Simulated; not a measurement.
# Cu4Nd2Se6, a composed functional: a self-consistent calculation at fixed positions

Program: an electronic-structure code (development build), plane waves with its own PAW datasets. The cell is a known structure type with other elements put in, then strained and with its atoms displaced. It was generated, and needn't be a real material.

## Input

Lengths are in Å, energies in eV and positions fractional. Keys for the starting density, mixing and convergence are left out.

```yaml
crystal:
  lattice:
    - [7.054102, 0.003117, 0.013852]
    - [3.52432, -6.209767, -0.088894]
    - [2.226635, -0.10273, -6.631393]
  atoms:
    - { symbol: Cu, position: [0.898803, 0.181511, 0.491697] }
    - { symbol: Cu, position: [0.098658, 0.821843, 0.995009] }
    - { symbol: Cu, position: [0.268304, 0.497217, 0.496608] }
    - { symbol: Cu, position: [0.760049, 0.503901, 0.992305] }
    - { symbol: Nd, position: [0.613395, 0.837936, 0.475741] }
    - { symbol: Nd, position: [0.439102, 0.172322, 0.979739] }
    - { symbol: Se, position: [0.298948, 0.169896, 0.355578] }
    - { symbol: Se, position: [0.47557, 0.838417, 0.859112] }
    - { symbol: Se, position: [0.634288, 0.512082, 0.365807] }
    - { symbol: Se, position: [0.140919, 0.493728, 0.864959] }
    - { symbol: Se, position: [0.981396, 0.829141, 0.383214] }
    - { symbol: Se, position: [0.816493, 0.164549, 0.872176] }
kpoints:
  mp_grid: { grid: [3, 3, 3], shift: [0.0, 0.0, 0.5] }
magnetization:
  spin_polarized: false
scf:
  occupations: { method: gaussian, width: 0.1079 }
  lower_state_search: "off"
hamiltonian:
  pseudopotentials: { kind: paw }
  xc: { exchange: { b88: 0.8, rpw86: 0.2 }, correlation: vwn5 }
basis:
  ecutwfc: 420
```

## Result

- Free energy: -74690.0124 eV per cell, -6224.1677 eV per atom (its zero depends on the PAW datasets)
- Energy extrapolated to zero smearing: -74689.8983 eV per cell
- Valence electrons: 200
- k-points at the start of the run: 14
- Spin: not polarised

Electrons near each atom are the smooth valence density's integral over a sphere (radii in Å: Cu 1.40, Nd 1.40, Se 1.40). The spheres may overlap, only waves up to 11 Å⁻¹ are summed, and the values aren't ionic charges.

| Atom | Electrons |
|---|---|
| Cu 1 | 18.42 |
| Cu 2 | 18.34 |
| Cu 3 | 18.44 |
| Cu 4 | 18.41 |
| Nd 5 | 11.98 |
| Nd 6 | 12.01 |
| Se 7 | 15.37 |
| Se 8 | 15.37 |
| Se 9 | 15.28 |
| Se 10 | 15.30 |
| Se 11 | 15.31 |
| Se 12 | 15.26 |

Long-wave Fourier components of the smooth valence density, as its integral over the cell times exp(-iG·r), in electrons:

| h k l | d, Å | Re | Im |
|---|---|---|---|
| 0 0 1 | 6.633 | -0.46 | 0.41 |
| 0 1 0 | 6.209 | -8.98 | 0.02 |
| 1 0 0 | 5.917 | 9.91 | 1.94 |
| 1 1 0 | 5.864 | 11.0 | 2.05 |
| 1 1 1 | 5.214 | -3.87 | -8.62 |
| 1 0 1 | 5.145 | 1.10 | 4.63 |
| 0 1 1 | 4.605 | 0.67 | 11.1 |
| 0 1 -1 | 4.464 | 0.10 | 10.8 |
| 1 0 -1 | 3.928 | 1.07 | 3.94 |
| 1 1 -1 | 3.869 | -0.84 | -8.82 |
| 1 -1 0 | 3.537 | -2.05 | 1.36 |
| 1 2 0 | 3.503 | -1.07 | 0.56 |
| 2 1 1 | 3.460 | 1.27 | -1.57 |
| 1 2 1 | 3.377 | 72.7 | 71.4 |

This state isn't known to be the ground state.
